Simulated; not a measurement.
# HgPd, PBE: a self-consistent calculation at fixed positions

Program: an electronic-structure code (development build), plane waves with its own PAW datasets. The cell matches entry 9004221 of the Crystallography Open Database, at 0.994 times its volume per atom.

## Input

Lengths are in Å, energies in eV and positions fractional. Keys for the starting density, mixing and convergence are left out.

```yaml
crystal:
  lattice:
    - [3.020304, 0.0, 0.0]
    - [0.0, 3.020304, 0.0]
    - [0.0, 0.0, 3.695031]
  atoms:
    - { symbol: Hg, position: [0.0, 0.0, 0.0] }
    - { symbol: Pd, position: [0.5, 0.5, 0.5] }
kpoints:
  mp_grid: { grid: [6, 6, 5], shift: [0.5, 0.5, 0.0] }
magnetization:
  spin_polarized: false
scf:
  occupations: { method: fermi_dirac }
  lower_state_search: "off"
hamiltonian:
  pseudopotentials: { kind: paw }
  xc: pbe
basis:
  ecutwfc: 420
```

## Result

- Free energy: -20786.6016 eV per cell, -10393.3008 eV per atom (its zero depends on the PAW datasets)
- Energy extrapolated to zero smearing: -20786.5897 eV per cell
- Valence electrons: 38
- k-points at the start of the run: 18
- Spin: not polarised

Electrons near each atom are the smooth valence density's integral over a sphere (radii in Å: Hg 1.40, Pd 1.40). The spheres may overlap, only waves up to 11 Å⁻¹ are summed, and the values aren't ionic charges.

| Atom | Electrons |
|---|---|
| Hg 1 | 18.74 |
| Pd 2 | 17.30 |

Long-wave Fourier components of the smooth valence density, as its integral over the cell times exp(-iG·r), in electrons:

| h k l | d, Å | Re | Im |
|---|---|---|---|
| 0 0 1 | 3.695 | 1.04 | 0.00 |
| 0 1 0 | 3.020 | 0.83 | 0.00 |
| 1 0 0 | 3.020 | 0.83 | 0.00 |
| 0 1 1 | 2.338 | 18.8 | 0.00 |
| 0 1 -1 | 2.338 | 18.8 | 0.00 |
| 1 0 1 | 2.338 | 18.8 | 0.00 |
| 1 0 -1 | 2.338 | 18.8 | 0.00 |
| 1 1 0 | 2.136 | 16.7 | 0.00 |
| 1 -1 0 | 2.136 | 16.7 | 0.00 |
| 1 1 1 | 1.849 | 0.25 | 0.00 |
| 1 1 -1 | 1.849 | 0.25 | 0.00 |
| 1 -1 1 | 1.849 | 0.25 | 0.00 |
| 1 -1 -1 | 1.849 | 0.25 | 0.00 |
| 0 0 2 | 1.847 | 13.3 | 0.00 |

This state isn't known to be the ground state.
